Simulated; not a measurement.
# Ti4O6, PBE: a self-consistent calculation at fixed positions

Program: an electronic-structure code (development build), plane waves with its own PAW datasets. The cell is strained, with displaced atoms. It was generated, and needn't be a real material.

## Input

Lengths are in Å, energies in eV and positions fractional. Keys for the starting density, mixing and convergence are left out.

```yaml
crystal:
  lattice:
    - [5.54992276, -0.02084596, 0.00460433]
    - [3.01905491, 4.62743763, 0.01176567]
    - [3.03393835, 1.63772304, 4.36504093]
  atoms:
    - { symbol: Ti, position: [0.12267321, 0.11806965, 0.09343025] }
    - { symbol: Ti, position: [0.41993394, 0.39344823, 0.39510954] }
    - { symbol: Ti, position: [0.93953386, 0.88322144, 0.87534182] }
    - { symbol: Ti, position: [0.61335407, 0.5760063, 0.60790326] }
    - { symbol: O, position: [0.72248905, 0.8078256, 0.25754919] }
    - { symbol: O, position: [0.27299592, 0.69657482, 0.8248801] }
    - { symbol: O, position: [0.81972396, 0.23429534, 0.71208904] }
    - { symbol: O, position: [0.29316469, 0.22995602, 0.73067625] }
    - { symbol: O, position: [0.74277287, 0.29369194, 0.19901253] }
    - { symbol: O, position: [0.20187464, 0.73451119, 0.31245254] }
kpoints:
  mp_grid: { grid: [4, 4, 4], shift: [0.5, 0.0, 0.5] }
magnetization:
  spin_polarized: false
scf:
  occupations: { method: cold, width: 0.0182 }
  lower_state_search: "off"
hamiltonian:
  pseudopotentials: { kind: paw }
  xc: pbe
basis:
  ecutwfc: 420
```

## Result

- Free energy: -13393.3481 eV per cell, -1339.3348 eV per atom (its zero depends on the PAW datasets)
- Energy extrapolated to zero smearing: -13393.3481 eV per cell
- Valence electrons: 84
- k-points at the start of the run: 32
- Spin: not polarised

Electrons near each atom are the smooth valence density's integral over a sphere (radii in Å: Ti 1.40, O 0.95). The spheres may overlap, only waves up to 11 Å⁻¹ are summed, and the values aren't ionic charges.

| Atom | Electrons |
|---|---|
| Ti 1 | 13.71 |
| Ti 2 | 16.06 |
| Ti 3 | 14.85 |
| Ti 4 | 14.77 |
| O 5 | 6.01 |
| O 6 | 6.35 |
| O 7 | 6.33 |
| O 8 | 6.36 |
| O 9 | 6.31 |
| O 10 | 6.11 |

Long-wave Fourier components of the smooth valence density, as its integral over the cell times exp(-iG·r), in electrons:

| h k l | d, Å | Re | Im |
|---|---|---|---|
| 1 1 1 | 4.628 | 1.20 | 0.30 |
| 1 0 0 | 4.360 | 0.54 | -1.46 |
| 0 0 1 | 4.359 | -0.45 | 1.36 |
| 0 1 0 | 4.336 | -2.47 | -1.87 |
| 1 0 1 | 3.832 | 19.2 | -0.80 |
| 0 1 1 | 3.829 | 17.4 | 0.59 |
| 1 1 0 | 3.812 | 20.3 | 0.92 |
| 1 1 2 | 2.776 | -30.3 | 1.86 |
| 2 1 1 | 2.769 | -29.5 | 5.93 |
| 1 2 1 | 2.756 | -30.3 | 3.53 |
| 1 0 -1 | 2.650 | 16.7 | -4.58 |
| 1 -1 0 | 2.646 | 18.2 | -2.74 |
| 0 1 -1 | 2.640 | 17.0 | 0.60 |
| 2 1 2 | 2.381 | 3.80 | -0.10 |

This state isn't known to be the ground state.
